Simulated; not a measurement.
# NC5OSH9, a composed functional: a self-consistent calculation at fixed positions

Program: an electronic-structure code (development build), plane waves with its own PAW datasets. The system is an isolated atom, molecule or cluster in a periodic box.

## Input

Lengths are in Å, energies in eV and positions fractional. Keys for the starting density, mixing and convergence are left out.

```yaml
crystal:
  lattice:
    - [15.993386, 0.0, 0.0]
    - [0.0, 15.130106, 0.0]
    - [0.0, 0.0, 14.989147]
  atoms:
    - { symbol: "N", position: [0.461195932, 0.348409051, 0.351685507] }
    - { symbol: C, position: [0.431754439, 0.390842763, 0.409577543] }
    - { symbol: C, position: [0.386639509, 0.447252879, 0.478635424] }
    - { symbol: O, position: [0.439215268, 0.458259604, 0.553866366] }
    - { symbol: C, position: [0.488665177, 0.536953936, 0.540851563] }
    - { symbol: S, position: [0.532947879, 0.566002007, 0.648314493] }
    - { symbol: C, position: [0.557686387, 0.523453808, 0.473934029] }
    - { symbol: C, position: [0.604270616, 0.438719602, 0.492520783] }
    - { symbol: H, position: [0.329602863, 0.414139569, 0.499292182] }
    - { symbol: H, position: [0.369483015, 0.508959595, 0.447236261] }
    - { symbol: H, position: [0.449870567, 0.589396672, 0.52087462] }
    - { symbol: H, position: [0.552752283, 0.651590949, 0.627606433] }
    - { symbol: H, position: [0.530456985, 0.519481309, 0.408036202] }
    - { symbol: H, position: [0.59903543, 0.57889267, 0.475670115] }
    - { symbol: H, position: [0.591052194, 0.413421691, 0.556796014] }
    - { symbol: H, position: [0.588527325, 0.390608998, 0.441170729] }
    - { symbol: H, position: [0.670397137, 0.451826583, 0.488783297] }
kpoints:
  mp_grid: { grid: [1, 1, 1], shift: [0.0, 0.0, 0.0] }
magnetization:
  spin_polarized: false
scf:
  occupations: { method: fermi_dirac }
  lower_state_search: "off"
hamiltonian:
  pseudopotentials: { kind: paw }
  xc: { exchange: r2scan, correlation: pbesol }
basis:
  ecutwfc: 500
```

## Result

- Free energy: -3271.1521 eV per cell, -192.4207 eV per atom (its zero depends on the PAW datasets)
- Energy extrapolated to zero smearing: -3271.1521 eV per cell
- Valence electrons: 46
- k-points at the start of the run: 1
- Spin: not polarised

Electrons near each atom are the smooth valence density's integral over a sphere (radii in Å: N 1.02, C 1.06, O 0.95, S 1.32, H 0.66). The spheres may overlap, only waves up to 11 Å⁻¹ are summed, and the values aren't ionic charges.

| Atom | Electrons |
|---|---|
| N 1 | 5.21 |
| C 2 | 4.76 |
| C 3 | 4.79 |
| O 4 | 5.98 |
| C 5 | 4.73 |
| S 6 | 5.67 |
| C 7 | 4.79 |
| C 8 | 4.74 |
| H 9 | 0.89 |
| H 10 | 0.90 |
| H 11 | 0.96 |
| H 12 | 0.74 |
| H 13 | 0.91 |
| H 14 | 0.92 |
| H 15 | 0.93 |
| H 16 | 0.89 |
| H 17 | 0.91 |

Long-wave Fourier components of the smooth valence density, as its integral over the cell times exp(-iG·r), in electrons:

| h k l | d, Å | Re | Im |
|---|---|---|---|
| 1 0 0 | 15.993 | -40.2 | -1.68 |
| 0 1 0 | 15.130 | -39.5 | -7.12 |
| 0 0 1 | 14.989 | -38.7 | -0.03 |
| 1 1 0 | 10.991 | 31.4 | 6.81 |
| 1 -1 0 | 10.991 | 37.3 | -4.56 |
| 1 0 1 | 10.937 | 31.3 | 1.12 |
| 1 0 -1 | 10.937 | 35.5 | 1.69 |
| 0 1 1 | 10.648 | 27.0 | 4.56 |
| 0 1 -1 | 10.648 | 40.6 | 7.45 |
| 1 1 1 | 8.864 | -19.3 | -3.32 |
| 1 1 -1 | 8.864 | -34.7 | -8.08 |
| 1 -1 1 | 8.864 | -36.2 | 4.54 |
| 1 -1 -1 | 8.864 | -26.1 | 2.71 |
| 2 0 0 | 7.997 | 26.1 | 2.86 |

This state isn't known to be the ground state.
